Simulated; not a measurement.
# YbGe2Al2P2Sr2Be2, PBE: a self-consistent calculation at fixed positions

Program: an electronic-structure code (development build), plane waves with its own PAW datasets. The cell is a stack of two films. It was generated, and needn't be a real material.

## Input

Lengths are in Å, energies in eV and positions fractional. Keys for the starting density, mixing and convergence are left out.

```yaml
crystal:
  lattice:
    - [7.003826, -0.224077, -0.013043]
    - [-0.133897, 4.060922, -0.158767]
    - [-0.016031, -0.326576, 8.43874]
  atoms:
    - { symbol: Yb, position: [0.502868, 0.84676, 0.201145] }
    - { symbol: Ge, position: [0.275023, 0.364025, 0.339351] }
    - { symbol: Ge, position: [0.763778, 0.314336, 0.056035] }
    - { symbol: Al, position: [0.899373, 0.28386, 0.348003] }
    - { symbol: Al, position: [0.164092, 0.297461, 0.0595] }
    - { symbol: P, position: [0.609878, 0.862517, 0.848473] }
    - { symbol: P, position: [0.04962, 0.383469, 0.599538] }
    - { symbol: Sr, position: [0.16532, 0.825338, 0.848744] }
    - { symbol: Sr, position: [0.468751, 0.41045, 0.596255] }
    - { symbol: Be, position: [0.824512, 0.898317, 0.584405] }
    - { symbol: Be, position: [0.863598, 0.373022, 0.833359] }
kpoints:
  mp_grid: { grid: [3, 5, 2], shift: [0.5, 0.0, 0.5] }
magnetization:
  spin_polarized: false
scf:
  occupations: { method: fermi_dirac }
  lower_state_search: "off"
hamiltonian:
  pseudopotentials: { kind: paw }
  xc: pbe
basis:
  ecutwfc: 420
```

## Result

- Free energy: -32242.5293 eV per cell, -2931.1390 eV per atom (its zero depends on the PAW datasets)
- Energy extrapolated to zero smearing: -32242.4128 eV per cell
- Valence electrons: 92
- k-points at the start of the run: 15
- Spin: not polarised

Electrons near each atom are the smooth valence density's integral over a sphere (radii in Å: Yb 1.40, Ge 1.40, Al 1.40, P 1.39, Sr 1.40, Be 1.31). The spheres may overlap, only waves up to 11 Å⁻¹ are summed, and the values aren't ionic charges.

| Atom | Electrons |
|---|---|
| Yb 1 | 22.04 |
| Ge 2 | 13.16 |
| Ge 3 | 13.04 |
| Al 4 | 2.01 |
| Al 5 | 2.18 |
| P 6 | 4.36 |
| P 7 | 4.61 |
| Sr 8 | 8.32 |
| Sr 9 | 8.24 |
| Be 10 | 1.45 |
| Be 11 | 1.96 |

Long-wave Fourier components of the smooth valence density, as its integral over the cell times exp(-iG·r), in electrons:

| h k l | d, Å | Re | Im |
|---|---|---|---|
| 0 0 1 | 8.419 | 9.33 | -19.5 |
| 1 0 0 | 6.992 | -21.4 | -5.05 |
| 1 0 -1 | 5.399 | 1.57 | -4.21 |
| 1 0 1 | 5.359 | -2.61 | 34.4 |
| 0 0 2 | 4.210 | -11.4 | -7.66 |
| 0 1 0 | 4.045 | -4.23 | -3.18 |
| 0 1 -1 | 3.763 | 9.89 | 9.52 |
| 1 0 -2 | 3.619 | -2.24 | -0.43 |
| 1 -1 0 | 3.605 | -10.3 | 16.9 |
| 1 0 2 | 3.595 | 31.7 | 24.6 |
| 0 1 1 | 3.540 | 9.95 | 3.28 |
| 2 0 0 | 3.496 | 1.46 | -0.72 |
| 1 1 0 | 3.407 | -3.54 | -9.37 |
| 1 -1 1 | 3.395 | -2.17 | 2.04 |

This state isn't known to be the ground state.
